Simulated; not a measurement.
# P2Ag2K4, r2SCAN: a self-consistent calculation at fixed positions

Program: an electronic-structure code (development build), plane waves with its own PAW datasets. The cell is a slab in vacuum. It was generated, and needn't be a real material.

## Input

Lengths are in Å, energies in eV and positions fractional. Keys for the starting density, mixing and convergence are left out.

```yaml
crystal:
  lattice:
    - [6.206759, 0.0, 0.0]
    - [-0.12875, 5.861556, 0.0]
    - [0.0, 0.0, 17.549273]
  atoms:
    - { symbol: P, position: [0.843222, 0.751641, 0.124999] }
    - { symbol: P, position: [0.470893, 0.217748, 0.303545] }
    - { symbol: Ag, position: [0.662864, 0.987297, 0.218595] }
    - { symbol: Ag, position: [0.65117, 0.495365, 0.222749] }
    - { symbol: K, position: [0.18655, 0.744752, 0.277506] }
    - { symbol: K, position: [0.131661, 0.244522, 0.155536] }
    - { symbol: K, position: [0.729398, 0.244342, 0.043805] }
    - { symbol: K, position: [0.377815, 0.758198, 0.058508] }
kpoints:
  mp_grid: { grid: [3, 3, 1], shift: [0.5, 0.0, 0.0] }
magnetization:
  spin_polarized: false
scf:
  occupations: { method: fermi_dirac }
  lower_state_search: "off"
hamiltonian:
  pseudopotentials: { kind: paw }
  xc: r2scan
basis:
  ecutwfc: 500
```

## Result

- Free energy: -22896.7272 eV per cell, -2862.0909 eV per atom (its zero depends on the PAW datasets)
- Energy extrapolated to zero smearing: -22896.6515 eV per cell
- Valence electrons: 84
- k-points at the start of the run: 5
- Spin: not polarised

Electrons near each atom are the smooth valence density's integral over a sphere (radii in Å: P 1.39, Ag 1.40, K 1.40). The spheres may overlap, only waves up to 11 Å⁻¹ are summed, and the values aren't ionic charges.

| Atom | Electrons |
|---|---|
| P 1 | 4.44 |
| P 2 | 4.39 |
| Ag 3 | 18.22 |
| Ag 4 | 18.13 |
| K 5 | 7.83 |
| K 6 | 7.85 |
| K 7 | 7.84 |
| K 8 | 7.84 |

Long-wave Fourier components of the smooth valence density, as the integral over the cell of the density times exp(-iG·r), in electrons:

| h k l | d, Å | Re | Im |
|---|---|---|---|
| 0 0 1 | 17.549 | 28.6 | -66.5 |
| 0 0 2 | 8.775 | -35.0 | -29.4 |
| 1 0 0 | 6.205 | -19.0 | 21.2 |
| 0 1 0 | 5.862 | 1.47 | 1.02 |
| 1 0 1 | 5.850 | 14.6 | 24.0 |
| 1 0 -1 | 5.850 | -22.3 | -7.48 |
| 0 0 3 | 5.850 | -12.6 | 20.7 |
| 0 1 1 | 5.560 | 2.66 | -1.84 |
| 0 1 -1 | 5.560 | -0.76 | -0.16 |
| 1 0 2 | 5.066 | 22.1 | -11.9 |
| 1 0 -2 | 5.066 | -0.28 | -16.8 |
| 0 1 2 | 4.874 | -1.01 | -3.50 |
| 0 1 -2 | 4.874 | 1.74 | -1.48 |
| 0 0 4 | 4.387 | 24.2 | 5.66 |

This state isn't known to be the ground state.
